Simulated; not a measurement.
# Cr2O2Br2, PBEsol: a self-consistent calculation at fixed positions

Program: an electronic-structure code (development build), plane waves with its own PAW datasets. The cell is strained, with displaced atoms. It was generated, and needn't be a real material.

## Input

Lengths are in Å, energies in eV and positions fractional. Keys for the starting density, mixing and convergence are left out.

```yaml
crystal:
  lattice:
    - [3.839306, -0.048487, -0.093296]
    - [-0.040567, 3.252167, 0.095523]
    - [-0.201903, 0.247083, 8.391491]
  atoms:
    - { symbol: Cr, position: [0.254094, 0.286334, 0.104012], spin: 3.0 }
    - { symbol: Cr, position: [0.737042, 0.737954, 0.924474], spin: -3.0 }
    - { symbol: O, position: [0.238801, 0.750179, 0.965484] }
    - { symbol: O, position: [0.816313, 0.254039, 0.023074] }
    - { symbol: Br, position: [0.25136, 0.77941, 0.312029] }
    - { symbol: Br, position: [0.712051, 0.269144, 0.666712] }
kpoints:
  mp_grid: { grid: [5, 6, 2], shift: [0.5, 0.0, 0.5] }
magnetization:
  spin_polarized: true
  magnetic_field: -39.41
scf:
  occupations: { method: fermi_dirac }
hamiltonian:
  pseudopotentials: { kind: paw }
  xc: pbesol
basis:
  ecutwfc: 420
```

## Result

- Free energy: -13294.6253 eV per cell, -2215.7709 eV per atom (its zero depends on the PAW datasets)
- Energy extrapolated to zero smearing: -13294.6110 eV per cell
- Valence electrons: 54
- k-points at the start of the run: 30
- Spin: collinear
- Total spin moment of the cell: about 0.0 μB

Electrons near each atom are the smooth valence density's integral over a sphere (radii in Å: Cr 1.40, O 0.95, Br 1.40). The spheres may overlap, only waves up to 11 Å⁻¹ are summed, and the values aren't ionic charges. The spin moments are the program's own, from other spheres that don't overlap.

| Atom | Electrons | Spin moment, μB |
|---|---|---|
| Cr 1 | 14.32 | 2.00 |
| Cr 2 | 14.34 | -2.01 |
| O 3 | 5.78 | -0.01 |
| O 4 | 5.88 | -0.01 |
| Br 5 | 6.20 | 0.00 |
| Br 6 | 6.02 | 0.03 |

Long-wave Fourier components of the smooth valence density, as its integral over the cell times exp(-iG·r), in electrons:

| h k l | d, Å | Re | Im |
|---|---|---|---|
| 0 0 1 | 8.373 | 27.8 | -1.86 |
| 0 0 2 | 4.187 | 13.4 | -1.83 |
| 1 0 0 | 3.835 | 0.30 | -0.64 |
| 1 0 -1 | 3.551 | 17.5 | 1.34 |
| 1 0 1 | 3.426 | -13.5 | -0.96 |
| 0 1 0 | 3.247 | -2.86 | 0.22 |
| 0 1 1 | 3.088 | -8.70 | 1.56 |
| 0 1 -1 | 2.970 | 3.86 | 1.16 |
| 1 0 -2 | 2.897 | 11.0 | 3.66 |
| 0 0 3 | 2.791 | 9.91 | 2.29 |
| 1 0 2 | 2.764 | -7.49 | 2.99 |
| 0 1 2 | 2.641 | -22.3 | 4.01 |
| 1 -1 0 | 2.507 | 5.17 | 1.97 |
| 0 1 -2 | 2.497 | 18.8 | 0.37 |

This state isn't known to be the ground state.
